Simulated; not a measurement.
# Cd6Lu2, PBEsol: a self-consistent calculation at fixed positions

Program: an electronic-structure code (development build), plane waves with its own PAW datasets. The cell is strained, with displaced atoms. It was generated, and needn't be a real material.

## Input

Lengths are in Å, energies in eV and positions fractional. Keys for the starting density, mixing and convergence are left out.

```yaml
crystal:
  lattice:
    - [3.780012, 5.063276, -0.157975]
    - [3.809666, -5.083409, 0.111117]
    - [0.031311, 0.122073, -4.804436]
  atoms:
    - { symbol: Cd, position: [0.290108, 0.117257, 0.763953] }
    - { symbol: Cd, position: [0.693014, 0.879682, 0.285452] }
    - { symbol: Cd, position: [0.153121, 0.340477, 0.272015] }
    - { symbol: Cd, position: [0.846009, 0.710943, 0.790172] }
    - { symbol: Lu, position: [0.313067, 0.585923, 0.699878] }
    - { symbol: Lu, position: [0.611969, 0.348472, 0.210842] }
    - { symbol: Cd, position: [0.803265, 0.197267, 0.801207] }
    - { symbol: Cd, position: [0.1741, 0.814319, 0.174734] }
kpoints:
  mp_grid: { grid: [3, 3, 4], shift: [0.0, 0.5, 0.0] }
magnetization:
  spin_polarized: false
scf:
  occupations: { method: cold, width: 0.137 }
  lower_state_search: "off"
hamiltonian:
  pseudopotentials: { kind: paw }
  xc: pbesol
basis:
  ecutwfc: 420
```

## Result

- Free energy: -78327.2626 eV per cell, -9790.9078 eV per atom (its zero depends on the PAW datasets)
- Energy extrapolated to zero smearing: -78327.2614 eV per cell
- Valence electrons: 170
- k-points at the start of the run: 19
- Spin: not polarised

Electrons near each atom are the smooth valence density's integral over a sphere (radii in Å: Cd 1.40, Lu 1.40). The spheres may overlap, only waves up to 11 Å⁻¹ are summed, and the values aren't ionic charges.

| Atom | Electrons |
|---|---|
| Cd 1 | 18.83 |
| Cd 2 | 18.77 |
| Cd 3 | 18.93 |
| Cd 4 | 18.81 |
| Lu 5 | 22.90 |
| Lu 6 | 22.90 |
| Cd 7 | 18.85 |
| Cd 8 | 18.82 |

Long-wave Fourier components of the smooth valence density, as its integral over the cell times exp(-iG·r), in electrons:

| h k l | d, Å | Re | Im |
|---|---|---|---|
| 0 1 0 | 6.093 | -6.96 | -4.68 |
| 1 0 0 | 6.058 | -1.90 | -5.67 |
| 1 -1 0 | 5.068 | 3.29 | 0.83 |
| 0 0 1 | 4.799 | 11.3 | 0.56 |
| 1 0 1 | 3.840 | 12.6 | 14.4 |
| 0 1 -1 | 3.809 | 10.4 | -2.29 |
| 1 1 0 | 3.795 | 8.48 | 20.4 |
| 0 1 1 | 3.732 | 0.54 | -3.29 |
| 1 0 -1 | 3.688 | -1.84 | 0.51 |
| 1 -1 1 | 3.579 | -10.3 | -20.1 |
| 1 -1 -1 | 3.398 | -2.90 | -22.5 |
| 1 -2 0 | 3.094 | 0.94 | -16.0 |
| 2 -1 0 | 3.080 | 4.11 | 5.26 |
| 0 2 0 | 3.046 | -33.2 | 8.55 |

This state isn't known to be the ground state.
